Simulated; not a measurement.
# Sb3CuHf2, PBEsol with spin-orbit coupling: a self-consistent calculation at fixed positions

Program: an electronic-structure code (development build), plane waves with its own PAW datasets. The cell is strained, with displaced atoms. It was generated, and needn't be a real material.

## Input

Lengths are in Å, energies in eV and positions fractional. Keys for the starting density, mixing and convergence are left out.

```yaml
crystal:
  lattice:
    - [3.999321, -0.019532, -0.016723]
    - [-0.019532, 3.819862, -0.001369]
    - [-0.036652, -0.003, 8.573797]
  atoms:
    - { symbol: Sb, position: [0.413526, 0.524609, 0.946888] }
    - { symbol: Cu, position: [0.967372, 0.967911, 0.962058], spin: 1, spin_axis: [0.99998, -0.00488, -0.00418] }
    - { symbol: Hf, position: [0.988377, 0.488343, 0.725059] }
    - { symbol: Hf, position: [0.470338, 0.057842, 0.232439] }
    - { symbol: Sb, position: [0.910276, 0.585055, 0.354723] }
    - { symbol: Sb, position: [0.489812, 0.938019, 0.606916] }
kpoints:
  mp_grid: { grid: [5, 5, 2], shift: [0.5, 0.5, 0.0] }
magnetization:
  noncollinear: true
  spin_orbit: true
scf:
  occupations: { method: cold, width: 0.0704 }
hamiltonian:
  pseudopotentials: { kind: paw_fr }
  xc: pbesol
basis:
  ecutwfc: 420
```

## Result

- Free energy: -57053.8618 eV per cell, -9508.9770 eV per atom (its zero depends on the PAW datasets)
- Energy extrapolated to zero smearing: -57053.8608 eV per cell
- Valence electrons: 116
- k-points at the start of the run: 50
- Spin: spinor wavefunctions, with every site's spin moment under 0.01 μB

Electrons near each atom are the smooth valence density's integral over a sphere (radii in Å: Sb 1.40, Cu 1.40, Hf 1.40). The spheres may overlap, only waves up to 11 Å⁻¹ are summed, and the values aren't ionic charges.

| Atom | Electrons |
|---|---|
| Sb 1 | 13.41 |
| Cu 2 | 18.64 |
| Hf 3 | 24.14 |
| Hf 4 | 23.88 |
| Sb 5 | 13.27 |
| Sb 6 | 13.27 |

Long-wave Fourier components of the smooth valence density, as its integral over the cell times exp(-iG·r), in electrons:

| h k l | d, Å | Re | Im |
|---|---|---|---|
| 0 0 1 | 8.574 | 10.4 | 6.39 |
| 0 0 2 | 4.287 | -17.1 | 3.50 |
| 1 0 0 | 3.999 | 5.25 | 0.52 |
| 0 1 0 | 3.820 | 4.53 | 5.76 |
| 1 0 -1 | 3.636 | 3.46 | -31.0 |
| 1 0 1 | 3.612 | 5.09 | 20.2 |
| 0 1 -1 | 3.490 | 13.2 | 21.3 |
| 0 1 1 | 3.488 | 3.39 | -25.5 |
| 1 0 -2 | 2.937 | 6.87 | -16.3 |
| 1 0 2 | 2.912 | -0.86 | 15.5 |
| 0 0 3 | 2.858 | 29.0 | 21.8 |
| 0 1 -2 | 2.853 | 14.9 | 21.9 |
| 0 1 2 | 2.851 | 5.20 | -1.73 |
| 1 -1 0 | 2.776 | -21.7 | -7.90 |

This state isn't known to be the ground state.
